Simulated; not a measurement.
# Sc2Mg4, PBE: a self-consistent calculation at fixed positions

Program: an electronic-structure code (development build), plane waves with its own PAW datasets. The cell is a known structure type with other elements put in, then strained and with its atoms displaced. It was generated, and needn't be a real material.

## Input

Lengths are in Å, energies in eV and positions fractional. Keys for the starting density, mixing and convergence are left out.

```yaml
crystal:
  lattice:
    - [0.037936, 3.632031, 3.54074]
    - [3.640286, -0.002794, 3.58147]
    - [3.564496, 3.596971, 0.072996]
  atoms:
    - { symbol: Sc, position: [0.994823, 0.982343, 0.029063] }
    - { symbol: Sc, position: [0.269515, 0.324118, 0.187033] }
    - { symbol: Mg, position: [0.526818, 0.70085, 0.611204] }
    - { symbol: Mg, position: [0.125308, 0.643059, 0.621831] }
    - { symbol: Mg, position: [0.572009, 0.635226, 0.117491] }
    - { symbol: Mg, position: [0.684204, 0.061811, 0.600348] }
kpoints:
  mp_grid: { grid: [5, 4, 5], shift: [0.5, 0.5, 0.5] }
magnetization:
  spin_polarized: false
scf:
  occupations: { method: fermi_dirac }
  lower_state_search: "off"
hamiltonian:
  pseudopotentials: { kind: paw }
  xc: pbe
basis:
  ecutwfc: 420
```

## Result

- Free energy: -11959.0492 eV per cell, -1993.1749 eV per atom (its zero depends on the PAW datasets)
- Energy extrapolated to zero smearing: -11958.9626 eV per cell
- Valence electrons: 62
- k-points at the start of the run: 50
- Spin: not polarised

Electrons near each atom are the smooth valence density's integral over a sphere (radii in Å: Sc 1.40, Mg 1.40). The spheres may overlap, only waves up to 11 Å⁻¹ are summed, and the values aren't ionic charges.

| Atom | Electrons |
|---|---|
| Sc 1 | 9.89 |
| Sc 2 | 9.88 |
| Mg 3 | 9.75 |
| Mg 4 | 9.72 |
| Mg 5 | 9.71 |
| Mg 6 | 9.61 |

Long-wave Fourier components of the smooth valence density, as its integral over the cell times exp(-iG·r), in electrons:

| h k l | d, Å | Re | Im |
|---|---|---|---|
| 0 1 0 | 4.173 | -1.01 | 11.0 |
| 1 1 1 | 4.169 | -0.69 | -4.70 |
| 1 0 0 | 4.109 | -5.89 | -1.09 |
| 0 0 1 | 4.056 | -1.70 | 1.36 |
| 1 0 1 | 3.616 | 0.52 | -1.66 |
| 0 1 1 | 3.582 | -7.64 | -0.55 |
| 1 1 0 | 3.523 | 5.01 | 5.39 |
| 1 -1 0 | 2.558 | 8.35 | 13.6 |
| 1 2 1 | 2.553 | 10.6 | -4.56 |
| 2 1 1 | 2.535 | 11.3 | -3.24 |
| 1 1 2 | 2.531 | 10.8 | -2.76 |
| 0 1 -1 | 2.512 | 7.76 | -7.57 |
| 1 0 -1 | 2.472 | 8.18 | -3.19 |
| 0 2 1 | 2.183 | 12.4 | 8.95 |

This state isn't known to be the ground state.
